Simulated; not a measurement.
# Ag, PBE: a self-consistent calculation at fixed positions

Program: an electronic-structure code (development build), plane waves with its own PAW datasets. The system is an isolated atom, molecule or cluster in a periodic box.

## Input

Lengths are in Å, energies in eV and positions fractional. Keys for the starting density, mixing and convergence are left out.

```yaml
crystal:
  lattice:
    - [6.174059, 0.0, 0.0]
    - [0.0, 7.332375, 0.0]
    - [0.0, 0.0, 8.524257]
  atoms:
    - { symbol: Ag, position: [0.196474, 0.499805, 0.833929] }
kpoints:
  mp_grid: { grid: [1, 1, 1], shift: [0.0, 0.0, 0.0] }
magnetization:
  spin_polarized: false
scf:
  occupations: { method: fermi_dirac }
  lower_state_search: "off"
hamiltonian:
  pseudopotentials: { kind: paw }
  xc: pbe
basis:
  ecutwfc: 420
```

## Result

- Free energy: -7588.1097 eV per cell, -7588.1097 eV per atom (its zero depends on the PAW datasets)
- Energy extrapolated to zero smearing: -7588.0404 eV per cell
- Valence electrons: 19
- k-points at the start of the run: 1
- Spin: not polarised

Electrons near each atom are the smooth valence density's integral over a sphere (radii in Å: Ag 1.40). The spheres may overlap, only waves up to 11 Å⁻¹ are summed, and the values aren't ionic charges.

| Atom | Electrons |
|---|---|
| Ag 1 | 17.77 |

Long-wave Fourier components of the smooth valence density, as its integral over the cell times exp(-iG·r), in electrons:

| h k l | d, Å | Re | Im |
|---|---|---|---|
| 0 0 1 | 8.524 | 9.01 | 15.5 |
| 0 1 0 | 7.332 | -17.5 | -0.02 |
| 1 0 0 | 6.174 | 5.61 | -16.1 |
| 0 1 1 | 5.559 | -8.35 | -14.4 |
| 0 1 -1 | 5.559 | -8.39 | 14.4 |
| 1 0 1 | 5.000 | 15.8 | -3.06 |
| 1 0 -1 | 5.000 | -10.5 | -12.3 |
| 1 1 0 | 4.723 | -5.25 | 15.0 |
| 1 -1 0 | 4.723 | -5.21 | 15.0 |
| 0 0 2 | 4.262 | -7.56 | 13.3 |
| 1 1 1 | 4.131 | -14.8 | 2.85 |
| 1 1 -1 | 4.131 | 9.80 | 11.5 |
| 1 -1 1 | 4.131 | -14.8 | 2.88 |
| 1 -1 -1 | 4.131 | 9.82 | 11.5 |

This state isn't known to be the ground state.
